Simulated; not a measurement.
# Pd4Mn4Zn2CaSb2, a composed functional: a self-consistent calculation at fixed positions

Program: an electronic-structure code (development build), plane waves with its own PAW datasets. The cell is a stack of two films. It was generated, and needn't be a real material.

## Input

Lengths are in Å, energies in eV and positions fractional. Keys for the starting density, mixing and convergence are left out.

```yaml
crystal:
  lattice:
    - [4.323372, -0.125588, -0.090638]
    - [2.270448, -4.002288, 0.034693]
    - [-0.316427, -0.322543, 15.583066]
  atoms:
    - { symbol: Pd, position: [0.707969, 0.071315, 0.090937] }
    - { symbol: Pd, position: [0.378265, 0.745512, 0.204117] }
    - { symbol: Pd, position: [0.050828, 0.395634, 0.319099] }
    - { symbol: Pd, position: [0.709111, 0.080827, 0.442172] }
    - { symbol: Mn, position: [0.378694, 0.725662, 0.026759] }
    - { symbol: Mn, position: [0.056513, 0.396297, 0.149549] }
    - { symbol: Mn, position: [0.71456, 0.081214, 0.265621] }
    - { symbol: Mn, position: [0.37095, 0.733464, 0.387362] }
    - { symbol: Zn, position: [0.917078, 0.454893, 0.85098] }
    - { symbol: Zn, position: [0.551263, 0.154461, 0.721848] }
    - { symbol: Ca, position: [0.248471, 0.783753, 0.548755] }
    - { symbol: Sb, position: [0.906905, 0.483911, 0.667693] }
    - { symbol: Sb, position: [0.566296, 0.134692, 0.902268] }
kpoints:
  mp_grid: { grid: [5, 5, 2], shift: [0.5, 0.0, 0.0] }
magnetization:
  spin_polarized: false
scf:
  occupations: { method: fermi_dirac }
  lower_state_search: "off"
hamiltonian:
  pseudopotentials: { kind: paw }
  xc: { exchange: r2scan, correlation: pbe }
basis:
  ecutwfc: 500
```

## Result

- Free energy: -65014.0530 eV per cell, -5001.0810 eV per atom (its zero depends on the PAW datasets)
- Energy extrapolated to zero smearing: -65013.7333 eV per cell
- Valence electrons: 196
- k-points at the start of the run: 26
- Spin: not polarised

Electrons near each atom are the smooth valence density's integral over a sphere (radii in Å: Pd 1.40, Mn 1.40, Zn 1.40, Ca 1.40, Sb 1.40). The spheres may overlap, only waves up to 11 Å⁻¹ are summed, and the values aren't ionic charges.

| Atom | Electrons |
|---|---|
| Pd 1 | 17.27 |
| Pd 2 | 17.29 |
| Pd 3 | 17.25 |
| Pd 4 | 17.29 |
| Mn 5 | 13.94 |
| Mn 6 | 14.19 |
| Mn 7 | 14.23 |
| Mn 8 | 14.22 |
| Zn 9 | 11.19 |
| Zn 10 | 11.20 |
| Ca 11 | 8.62 |
| Sb 12 | 13.29 |
| Sb 13 | 13.18 |

Long-wave Fourier components of the smooth valence density, as its integral over the cell times exp(-iG·r), in electrons:

| h k l | d, Å | Re | Im |
|---|---|---|---|
| 0 0 1 | 15.562 | 6.92 | -42.3 |
| 0 0 2 | 7.781 | -17.0 | 0.99 |
| 0 0 3 | 5.188 | 3.06 | -11.8 |
| 0 1 0 | 3.932 | 5.09 | -9.84 |
| 0 0 4 | 3.891 | -16.6 | 11.6 |
| 1 1 0 | 3.879 | -0.60 | 10.4 |
| 0 1 1 | 3.852 | 11.0 | -14.0 |
| 1 1 -1 | 3.780 | -4.24 | 17.4 |
| 0 1 -1 | 3.774 | -11.8 | 4.17 |
| 1 1 1 | 3.748 | -7.69 | -16.2 |
| 1 0 0 | 3.694 | -13.3 | 14.3 |
| 1 0 -1 | 3.641 | 2.80 | 0.82 |
| 0 1 2 | 3.571 | 27.0 | 21.1 |
| 1 0 1 | 3.549 | -20.6 | 2.92 |

This state isn't known to be the ground state.
